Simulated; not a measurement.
# Tl2, r2SCAN: a self-consistent calculation at fixed positions

Program: an electronic-structure code (development build), plane waves with its own PAW datasets. The cell is a known structure type with other elements put in, at an estimated volume. It was generated, and needn't be a real material.

## Input

Lengths are in Å, energies in eV and positions fractional. Keys for the starting density, mixing and convergence are left out.

```yaml
crystal:
  lattice:
    - [3.28954827, 2.97446132, 0.01581999]
    - [3.29617878, -2.98169488, 0.04702567]
    - [1.10354365, 0.01456098, -3.03473804]
  atoms:
    - { symbol: Tl, position: [0.247092, 0.290281, 0.813473] }
    - { symbol: Tl, position: [0.676119, 0.697905, 0.255976] }
kpoints:
  mp_grid: { grid: [4, 4, 6], shift: [0.0, 0.5, 0.5] }
magnetization:
  spin_polarized: false
scf:
  occupations: { method: methfessel_paxton, width: 0.2226 }
  lower_state_search: "off"
hamiltonian:
  pseudopotentials: { kind: paw }
  xc: r2scan
basis:
  ecutwfc: 500
```

## Result

- Free energy: -22916.7145 eV per cell, -11458.3573 eV per atom (its zero depends on the PAW datasets)
- Energy extrapolated to zero smearing: -22916.7142 eV per cell
- Valence electrons: 26
- k-points at the start of the run: 48
- Spin: not polarised

Electrons near each atom are the smooth valence density's integral over a sphere (radii in Å: Tl 1.40). The spheres may overlap, only waves up to 11 Å⁻¹ are summed, and the values aren't ionic charges.

| Atom | Electrons |
|---|---|
| Tl 1 | 11.32 |
| Tl 2 | 11.32 |

Long-wave Fourier components of the smooth valence density, as its integral over the cell times exp(-iG·r), in electrons:

| h k l | d, Å | Re | Im |
|---|---|---|---|
| 0 1 0 | 4.311 | -5.30 | -0.20 |
| 1 0 0 | 4.287 | -3.97 | -0.98 |
| 1 1 0 | 3.105 | -12.0 | -3.42 |
| 0 0 1 | 3.045 | 2.45 | -0.54 |
| 1 -1 0 | 2.978 | 13.4 | 2.78 |
| 1 0 1 | 2.818 | 11.8 | 0.27 |
| 0 1 1 | 2.799 | 11.2 | -2.05 |
| 1 1 1 | 2.662 | -7.67 | -0.46 |
| 0 1 -1 | 2.260 | -9.06 | -2.36 |
| 1 0 -1 | 2.244 | -8.33 | -4.12 |
| 0 2 0 | 2.155 | -7.28 | -0.54 |
| 2 0 0 | 2.143 | -6.91 | -3.62 |
| 1 -1 1 | 2.140 | 0.94 | -0.01 |
| 1 -1 -1 | 2.118 | 1.87 | 0.84 |

This state isn't known to be the ground state.
